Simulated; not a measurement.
# F, a composed functional: a self-consistent calculation at fixed positions

Program: an electronic-structure code (development build), plane waves with its own PAW datasets. The system is an isolated atom, molecule or cluster in a periodic box.

## Input

Lengths are in Å, energies in eV and positions fractional. Keys for the starting density, mixing and convergence are left out.

```yaml
crystal:
  lattice:
    - [11.159297, 0.0, 0.0]
    - [0.0, 9.117944, 0.0]
    - [0.0, 0.0, 9.016498]
  atoms:
    - { symbol: F, position: [0.998838, 0.116241, 0.568196] }
kpoints:
  mp_grid: { grid: [1, 1, 1], shift: [0.0, 0.0, 0.0] }
magnetization:
  spin_polarized: false
scf:
  occupations: { method: fermi_dirac }
  lower_state_search: "off"
hamiltonian:
  pseudopotentials: { kind: paw }
  xc: { exchange: b88, correlation: lyp }
basis:
  ecutwfc: 420
```

## Result

- Free energy: -806.5435 eV per cell, -806.5435 eV per atom (its zero depends on the PAW datasets)
- Energy extrapolated to zero smearing: -806.4083 eV per cell
- Valence electrons: 7
- k-points at the start of the run: 1
- Spin: not polarised

Electrons near each atom are the smooth valence density's integral over a sphere (radii in Å: F 0.96). The spheres may overlap, only waves up to 11 Å⁻¹ are summed, and the values aren't ionic charges.

| Atom | Electrons |
|---|---|
| F 1 | 6.23 |

Long-wave Fourier components of the smooth valence density, as its integral over the cell times exp(-iG·r), in electrons:

| h k l | d, Å | Re | Im |
|---|---|---|---|
| 1 0 0 | 11.159 | 6.84 | 0.05 |
| 0 1 0 | 9.118 | 5.04 | -4.52 |
| 0 0 1 | 9.017 | -6.15 | 2.81 |
| 1 1 0 | 7.061 | 4.96 | -4.38 |
| 1 -1 0 | 7.061 | 4.90 | 4.45 |
| 1 0 1 | 7.013 | -6.04 | 2.71 |
| 1 0 -1 | 7.013 | -6.00 | -2.79 |
| 0 1 1 | 6.411 | -2.62 | 6.00 |
| 0 1 -1 | 6.411 | -6.25 | 1.95 |
| 2 0 0 | 5.580 | 6.41 | 0.09 |
| 1 1 1 | 5.559 | -2.61 | 5.85 |
| 1 1 -1 | 5.559 | -6.13 | 1.86 |
| 1 -1 1 | 5.559 | -6.10 | -1.95 |
| 1 -1 -1 | 5.559 | -2.52 | -5.89 |

This state isn't known to be the ground state.
